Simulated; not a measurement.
# SSe2F2, r2SCAN: a self-consistent calculation at fixed positions

Program: an electronic-structure code (development build), plane waves with its own PAW datasets. The cell is a crystal's, with a point defect. It was generated, and needn't be a real material.

## Input

Lengths are in Å, energies in eV and positions fractional. Keys for the starting density, mixing and convergence are left out.

```yaml
crystal:
  lattice:
    - [0.728554, -3.386958, 0.023795]
    - [0.673631, -1.607242, -2.97547]
    - [7.60039, 3.377788, 0.123933]
  atoms:
    - { symbol: S, position: [0.395371, 0.818993, 0.615696] }
    - { symbol: Se, position: [0.587121, 0.206028, 0.377998] }
    - { symbol: Se, position: [0.051962, 0.981721, 0.007077] }
    - { symbol: F, position: [0.776644, 0.618854, 0.191145] }
    - { symbol: F, position: [0.226419, 0.381228, 0.802342] }
kpoints:
  mp_grid: { grid: [6, 6, 3], shift: [0.0, 0.0, 0.5] }
magnetization:
  spin_polarized: false
scf:
  occupations: { method: fermi_dirac, width: 0.04 }
  lower_state_search: "off"
hamiltonian:
  pseudopotentials: { kind: paw }
  xc: r2scan
basis:
  ecutwfc: 500
```

## Result

- Free energy: -13474.0872 eV per cell, -2694.8174 eV per atom (its zero depends on the PAW datasets)
- Energy extrapolated to zero smearing: -13474.0749 eV per cell
- Valence electrons: 52
- k-points at the start of the run: 56
- Spin: not polarised

Electrons near each atom are the smooth valence density's integral over a sphere (radii in Å: S 1.32, Se 1.40, F 0.96). The spheres may overlap, only waves up to 11 Å⁻¹ are summed, and the values aren't ionic charges.

| Atom | Electrons |
|---|---|
| S 1 | 4.79 |
| Se 2 | 14.50 |
| Se 3 | 14.41 |
| F 4 | 6.62 |
| F 5 | 6.58 |

Long-wave Fourier components of the smooth valence density, as its integral over the cell times exp(-iG·r), in electrons:

| h k l | d, Å | Re | Im |
|---|---|---|---|
| 0 0 1 | 8.109 | 4.87 | -7.38 |
| 0 0 2 | 4.054 | 4.16 | 7.42 |
| 0 1 0 | 2.992 | 6.60 | -6.87 |
| 1 0 -1 | 2.987 | 4.01 | -10.6 |
| 1 1 0 | 2.957 | 5.30 | 5.78 |
| 1 0 0 | 2.943 | 0.86 | 0.64 |
| 1 1 -1 | 2.906 | 2.75 | -5.81 |
| 0 1 1 | 2.893 | 3.43 | 5.13 |
| 0 1 -1 | 2.728 | 6.07 | 8.73 |
| 0 0 3 | 2.703 | 8.78 | -7.69 |
| 1 0 -2 | 2.681 | 7.74 | 5.05 |
| 1 1 1 | 2.666 | 6.53 | -9.60 |
| 1 0 1 | 2.589 | 30.1 | -1.44 |
| 1 1 -2 | 2.558 | 30.5 | -3.71 |

This state isn't known to be the ground state.
